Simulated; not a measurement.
# Nb4S8Ga, r2SCAN: a self-consistent calculation at fixed positions

Program: an electronic-structure code (development build), plane waves with its own PAW datasets. The cell is a known structure type with other elements put in, at an estimated volume. It was generated, and needn't be a real material.

## Input

Lengths are in Å, energies in eV and positions fractional. Keys for the starting density, mixing and convergence are left out.

```yaml
crystal:
  lattice:
    - [0.0, 4.992988, 4.992988]
    - [4.992988, 0.0, 4.992988]
    - [4.992988, 4.992988, 0.0]
  atoms:
    - { symbol: Nb, position: [0.3969, 0.3969, 0.3969] }
    - { symbol: Nb, position: [0.8093, 0.3969, 0.3969] }
    - { symbol: Nb, position: [0.3969, 0.3969, 0.8093] }
    - { symbol: Nb, position: [0.3969, 0.8093, 0.3969] }
    - { symbol: S, position: [0.6357, 0.6357, 0.6357] }
    - { symbol: S, position: [0.0929, 0.6357, 0.6357] }
    - { symbol: S, position: [0.6357, 0.6357, 0.0929] }
    - { symbol: S, position: [0.6357, 0.0929, 0.6357] }
    - { symbol: S, position: [0.1344, 0.1344, 0.1344] }
    - { symbol: S, position: [0.5968, 0.1344, 0.1344] }
    - { symbol: S, position: [0.1344, 0.1344, 0.5968] }
    - { symbol: S, position: [0.1344, 0.5968, 0.1344] }
    - { symbol: Ga, position: [0.0, 0.0, 0.0] }
kpoints:
  mp_grid: { grid: [3, 3, 3], shift: [0.0, 0.0, 0.0] }
magnetization:
  spin_polarized: false
scf:
  occupations: { method: fermi_dirac }
  lower_state_search: "off"
hamiltonian:
  pseudopotentials: { kind: paw }
  xc: r2scan
basis:
  ecutwfc: 500
```

## Result

- Free energy: -29306.8091 eV per cell, -2254.3699 eV per atom (its zero depends on the PAW datasets)
- Energy extrapolated to zero smearing: -29306.7149 eV per cell
- Valence electrons: 113
- k-points at the start of the run: 4
- Spin: not polarised

Electrons near each atom are the smooth valence density's integral over a sphere (radii in Å: Nb 1.40, S 1.32, Ga 1.40). The spheres may overlap, only waves up to 11 Å⁻¹ are summed, and the values aren't ionic charges.

| Atom | Electrons |
|---|---|
| Nb 1 | 11.45 |
| Nb 2 | 11.45 |
| Nb 3 | 11.45 |
| Nb 4 | 11.45 |
| S 5 | 5.51 |
| S 6 | 5.51 |
| S 7 | 5.51 |
| S 8 | 5.51 |
| S 9 | 5.45 |
| S 10 | 5.45 |
| S 11 | 5.45 |
| S 12 | 5.45 |
| Ga 13 | 12.16 |

Long-wave Fourier components of the smooth valence density, as its integral over the cell times exp(-iG·r), in electrons:

| h k l | d, Å | Re | Im |
|---|---|---|---|
| 0 0 1 | 5.765 | -9.97 | -9.05 |
| 0 1 0 | 5.765 | -9.97 | -9.05 |
| 1 0 0 | 5.765 | -9.97 | -9.05 |
| 1 1 1 | 5.765 | -9.97 | 9.05 |
| 0 1 1 | 4.993 | 17.5 | 0.00 |
| 1 0 1 | 4.993 | 17.5 | 0.00 |
| 1 1 0 | 4.993 | 17.5 | 0.00 |
| 0 1 -1 | 3.531 | 12.4 | 0.00 |
| 1 0 -1 | 3.531 | 12.4 | 0.00 |
| 1 1 2 | 3.531 | 12.4 | 0.00 |
| 1 -1 0 | 3.531 | 12.4 | 0.00 |
| 1 2 1 | 3.531 | 12.4 | 0.00 |
| 2 1 1 | 3.531 | 12.4 | 0.00 |
| 0 1 2 | 3.011 | 15.1 | -9.23 |

This state isn't known to be the ground state.
